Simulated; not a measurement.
# P2K4Be, HSE06: a self-consistent calculation at fixed positions

Program: an electronic-structure code (development build), plane waves with its own PAW datasets. The cell is strained, with displaced atoms. It was generated, and needn't be a real material.

## Input

Lengths are in Å, energies in eV and positions fractional. Keys for the starting density, mixing and convergence are left out.

```yaml
crystal:
  lattice:
    - [5.542646, 0.025686, 0.049252]
    - [-2.749078, 4.838837, -0.025227]
    - [0.059007, -3.23549, 8.323769]
  atoms:
    - { symbol: P, position: [0.053341, 0.157812, 0.248427] }
    - { symbol: P, position: [0.890272, 0.854928, 0.7662] }
    - { symbol: K, position: [0.362627, 0.706988, 0.13099] }
    - { symbol: K, position: [0.614736, 0.255687, 0.880167] }
    - { symbol: K, position: [0.162519, 0.379206, 0.605674] }
    - { symbol: K, position: [0.821752, 0.568294, 0.368884] }
    - { symbol: Be, position: [0.023946, 0.991861, 0.022205] }
kpoints:
  mp_grid: { grid: [2, 3, 1], shift: [0, 0, 0] }
magnetization:
  spin_polarized: false
scf:
  occupations: { method: cold, width: 0.0151 }
hamiltonian:
  pseudopotentials: { kind: paw }
  xc: hse06
basis:
  ecutwfc: 420
```

## Result

The hybrid ran on the mesh above. Its free energy and density were then corrected to a 4×4×2 mesh, by adding the change that a PBE run showed between the two meshes.

- Free energy: -7762.1775 eV per cell, -1108.8825 eV per atom (its zero depends on the PAW datasets)
- Valence electrons: 48
- k-points at the start of the run: 4
- Spin: not polarised

Electrons near each atom are the smooth valence density's integral over a sphere (radii in Å: P 1.39, K 1.40, Be 1.31). The spheres may overlap, only waves up to 11 Å⁻¹ are summed, and the values aren't ionic charges.

| Atom | Electrons |
|---|---|
| P 1 | 4.57 |
| P 2 | 4.35 |
| K 3 | 7.85 |
| K 4 | 7.85 |
| K 5 | 7.85 |
| K 6 | 7.85 |
| Be 7 | 2.10 |

Long-wave Fourier components of the smooth valence density, as its integral over the cell times exp(-iG·r), in electrons:

| h k l | d, Å | Re | Im |
|---|---|---|---|
| 0 0 1 | 8.322 | 1.76 | -1.53 |
| 0 1 -1 | 4.763 | -0.29 | -1.10 |
| 1 0 0 | 4.757 | 4.52 | 0.56 |
| 1 -1 0 | 4.694 | 0.83 | 1.43 |
| 0 1 0 | 4.521 | -7.69 | -2.19 |
| 1 -1 1 | 4.498 | -3.58 | 0.38 |
| 1 0 -1 | 4.483 | -7.68 | 1.25 |
| 0 0 2 | 4.161 | -4.62 | 0.49 |
| 1 0 1 | 3.849 | -10.9 | -0.64 |
| 0 1 -2 | 3.831 | -7.82 | -2.04 |
| 1 -1 -1 | 3.773 | -5.98 | -1.75 |
| 1 -1 2 | 3.485 | 17.0 | -1.38 |
| 0 1 1 | 3.479 | 14.6 | 3.45 |
| 1 0 -2 | 3.446 | 15.2 | -0.82 |

This state isn't known to be the ground state.
